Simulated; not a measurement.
# Sr4Cl7, r2SCAN: a self-consistent calculation at fixed positions

Program: an electronic-structure code (development build), plane waves with its own PAW datasets. The cell is a crystal's, with a point defect. It was generated, and needn't be a real material.

## Input

Lengths are in Å, energies in eV and positions fractional. Keys for the starting density, mixing and convergence are left out.

```yaml
crystal:
  lattice:
    - [-3.349001, -0.034905, 3.346812]
    - [3.382092, -6.816397, 3.449713]
    - [3.381904, 6.746398, 3.309905]
  atoms:
    - { symbol: Sr, position: [0.98799, 0.009335, 0.006703] }
    - { symbol: Sr, position: [0.970633, 0.5117, 0.497686] }
    - { symbol: Sr, position: [0.501783, 0.997705, 0.49819] }
    - { symbol: Sr, position: [0.491746, 0.499247, 0.000424] }
    - { symbol: Cl, position: [0.020352, 0.114481, 0.369687] }
    - { symbol: Cl, position: [0.987446, 0.637253, 0.875161] }
    - { symbol: Cl, position: [0.491246, 0.125709, 0.870069] }
    - { symbol: Cl, position: [0.021389, 0.399362, 0.128714] }
    - { symbol: Cl, position: [0.009051, 0.87885, 0.62697] }
    - { symbol: Cl, position: [0.509052, 0.366423, 0.630282] }
    - { symbol: Cl, position: [0.504388, 0.867784, 0.119549] }
kpoints:
  mp_grid: { grid: [4, 3, 3], shift: [0.0, 0.5, 0.0] }
magnetization:
  spin_polarized: false
scf:
  occupations: { method: gaussian, width: 0.2387 }
  lower_state_search: "off"
hamiltonian:
  pseudopotentials: { kind: paw }
  xc: r2scan
total_charge: 1
basis:
  ecutwfc: 500
```

## Result

- Free energy: -21841.2526 eV per cell, -1985.5684 eV per atom (its zero depends on the PAW datasets)
- Energy extrapolated to zero smearing: -21841.2526 eV per cell
- Valence electrons: 88
- k-points at the start of the run: 19
- Spin: not polarised

Electrons near each atom are the smooth valence density's integral over a sphere (radii in Å: Sr 1.40, Cl 1.28). The spheres may overlap, only waves up to 11 Å⁻¹ are summed, and the values aren't ionic charges.

| Atom | Electrons |
|---|---|
| Sr 1 | 8.00 |
| Sr 2 | 7.94 |
| Sr 3 | 8.00 |
| Sr 4 | 8.01 |
| Cl 5 | 6.30 |
| Cl 6 | 6.29 |
| Cl 7 | 6.30 |
| Cl 8 | 6.29 |
| Cl 9 | 6.28 |
| Cl 10 | 6.27 |
| Cl 11 | 6.29 |

Long-wave Fourier components of the smooth valence density, as its integral over the cell times exp(-iG·r), in electrons:

| h k l | d, Å | Re | Im |
|---|---|---|---|
| 0 1 0 | 7.869 | 4.88 | -3.20 |
| 0 0 1 | 7.761 | 4.98 | 4.31 |
| 0 1 -1 | 6.780 | -1.52 | 5.63 |
| 0 1 1 | 4.781 | -5.59 | 0.44 |
| 1 0 0 | 4.734 | 5.37 | 0.33 |
| 0 2 -1 | 4.110 | -3.26 | -1.04 |
| 1 1 0 | 4.071 | -4.46 | 3.73 |
| 0 1 -2 | 4.064 | -3.41 | -2.79 |
| 1 0 -1 | 4.058 | -2.63 | 3.39 |
| 1 -1 0 | 4.043 | -2.35 | -5.59 |
| 1 0 1 | 4.026 | -4.45 | -5.12 |
| 0 2 0 | 3.934 | 24.5 | 3.33 |
| 1 1 -1 | 3.909 | 22.7 | -3.47 |
| 0 0 2 | 3.881 | 22.8 | -5.03 |

This state isn't known to be the ground state.
